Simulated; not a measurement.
# S4CrFe, B3LYP5: a self-consistent calculation at fixed positions

Program: an electronic-structure code (development build), plane waves with its own PAW datasets. The cell is a known structure type with other elements put in, at an estimated volume. It was generated, and needn't be a real material.

## Input

Lengths are in Å, energies in eV and positions fractional. Keys for the starting density, mixing and convergence are left out.

```yaml
crystal:
  lattice:
    - [5.627171, 0.0, 0.0]
    - [0.0, 3.384605, 0.0]
    - [0.0, 0.0, 5.719419]
  atoms:
    - { symbol: S, position: [0.25, 0.0, 0.33] }
    - { symbol: S, position: [0.75, 0.0, 0.67] }
    - { symbol: Cr, position: [0.0, 0.0, 0.0], spin: 3.0 }
    - { symbol: S, position: [0.25, 0.5, 0.83] }
    - { symbol: S, position: [0.75, 0.5, 0.17] }
    - { symbol: Fe, position: [0.0, 0.5, 0.5], spin: 4.0 }
kpoints:
  mp_grid: { grid: [3, 5, 3], shift: [0, 0, 0] }
magnetization:
  spin_polarized: true
scf:
  occupations: { method: fermi_dirac }
hamiltonian:
  pseudopotentials: { kind: paw }
  xc: b3lyp5
basis:
  ecutwfc: 420
```

## Result

- Free energy: -11486.8550 eV per cell, -1914.4758 eV per atom (its zero depends on the PAW datasets)
- Energy extrapolated to zero smearing: -11486.8460 eV per cell
- Valence electrons: 54
- k-points at the start of the run: 15
- Spin: collinear
- Total spin moment of the cell: about 4.1 μB

Electrons near each atom are the smooth valence density's integral over a sphere (radii in Å: S 1.32, Cr 1.40, Fe 1.40). The spheres may overlap, only waves up to 11 Å⁻¹ are summed, and the values aren't ionic charges. The spin moments are the program's own, from other spheres that don't overlap.

| Atom | Electrons | Spin moment, μB |
|---|---|---|
| S 1 | 5.27 | -0.32 |
| S 2 | 5.27 | -0.32 |
| Cr 3 | 13.51 | 2.65 |
| S 4 | 5.32 | -0.22 |
| S 5 | 5.32 | -0.22 |
| Fe 6 | 15.65 | 2.53 |

Long-wave Fourier components of the smooth valence density, as its integral over the cell times exp(-iG·r), in electrons:

| h k l | d, Å | Re | Im |
|---|---|---|---|
| 0 0 1 | 5.719 | -2.04 | 0.00 |
| 1 0 0 | 5.627 | 26.4 | 0.00 |
| 1 0 1 | 4.011 | -1.97 | 0.00 |
| 1 0 -1 | 4.011 | -2.04 | 0.00 |
| 0 1 0 | 3.385 | -1.99 | 0.00 |
| 0 1 1 | 2.913 | 15.5 | 0.00 |
| 0 1 -1 | 2.913 | 15.5 | 0.00 |
| 1 1 0 | 2.900 | -1.97 | 0.00 |
| 1 -1 0 | 2.900 | -1.97 | 0.00 |
| 0 0 2 | 2.860 | 15.0 | 0.00 |
| 2 0 0 | 2.814 | 10.7 | 0.00 |
| 1 1 1 | 2.587 | 11.9 | 0.00 |
| 1 1 -1 | 2.587 | 25.4 | 0.00 |
| 1 -1 1 | 2.587 | 11.9 | 0.00 |

This state isn't known to be the ground state. A hybrid can settle in a wrong state on a partly filled d or f shell, so these values are doubtful.
